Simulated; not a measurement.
# La2HgFO2, PBEsol: a self-consistent calculation at fixed positions

Program: an electronic-structure code (development build), plane waves with its own PAW datasets. The cell is a crystal's, with a point defect. It was generated, and needn't be a real material.

## Input

Lengths are in Å, energies in eV and positions fractional. Keys for the starting density, mixing and convergence are left out.

```yaml
crystal:
  lattice:
    - [4.397843, 0.013541, -0.142577]
    - [0.013541, 4.26946, -0.06044]
    - [-0.203479, -0.086257, 5.977819]
  atoms:
    - { symbol: La, position: [0.505862, 0.00602, 0.77866] }
    - { symbol: La, position: [0.024528, 0.493926, 0.211055] }
    - { symbol: Hg, position: [0.029209, 0.9748, 0.485623] }
    - { symbol: F, position: [0.491245, 0.491028, 0.507662] }
    - { symbol: O, position: [0.939225, 0.967024, 0.995771] }
    - { symbol: O, position: [0.49845, 0.540962, 0.03002] }
kpoints:
  mp_grid: { grid: [4, 4, 3], shift: [0.5, 0.0, 0.0] }
magnetization:
  spin_polarized: false
scf:
  occupations: { method: fermi_dirac }
hamiltonian:
  pseudopotentials: { kind: paw }
  xc: pbesol
basis:
  ecutwfc: 420
```

## Result

- Free energy: -27917.6439 eV per cell, -4652.9406 eV per atom (its zero depends on the PAW datasets)
- Energy extrapolated to zero smearing: -27917.5711 eV per cell
- Valence electrons: 61
- k-points at the start of the run: 24
- Spin: not polarised

Electrons near each atom are the smooth valence density's integral over a sphere (radii in Å: La 1.40, Hg 1.40, F 0.96, O 0.95). The spheres may overlap, only waves up to 11 Å⁻¹ are summed, and the values aren't ionic charges.

| Atom | Electrons |
|---|---|
| La 1 | 8.32 |
| La 2 | 8.37 |
| Hg 3 | 18.94 |
| F 4 | 6.65 |
| O 5 | 5.60 |
| O 6 | 5.58 |

Long-wave Fourier components of the smooth valence density, as its integral over the cell times exp(-iG·r), in electrons:

| h k l | d, Å | Re | Im |
|---|---|---|---|
| 0 0 1 | 5.966 | -9.29 | -2.11 |
| 1 0 0 | 4.390 | 8.76 | -2.06 |
| 0 1 0 | 4.268 | 9.20 | 4.11 |
| 1 0 -1 | 3.654 | -6.81 | 15.5 |
| 0 1 -1 | 3.519 | -8.59 | -9.20 |
| 1 0 1 | 3.429 | -8.92 | -5.59 |
| 0 1 1 | 3.426 | -7.55 | 9.51 |
| 1 1 0 | 3.068 | 18.2 | 2.51 |
| 1 -1 0 | 3.053 | 18.2 | -1.47 |
| 0 0 2 | 2.983 | 19.1 | -0.20 |
| 1 1 -1 | 2.805 | -10.5 | 2.79 |
| 1 -1 -1 | 2.747 | -9.74 | 7.38 |
| 1 -1 1 | 2.690 | -8.56 | 4.35 |
| 1 1 1 | 2.657 | -10.3 | -0.30 |

This state isn't known to be the ground state.
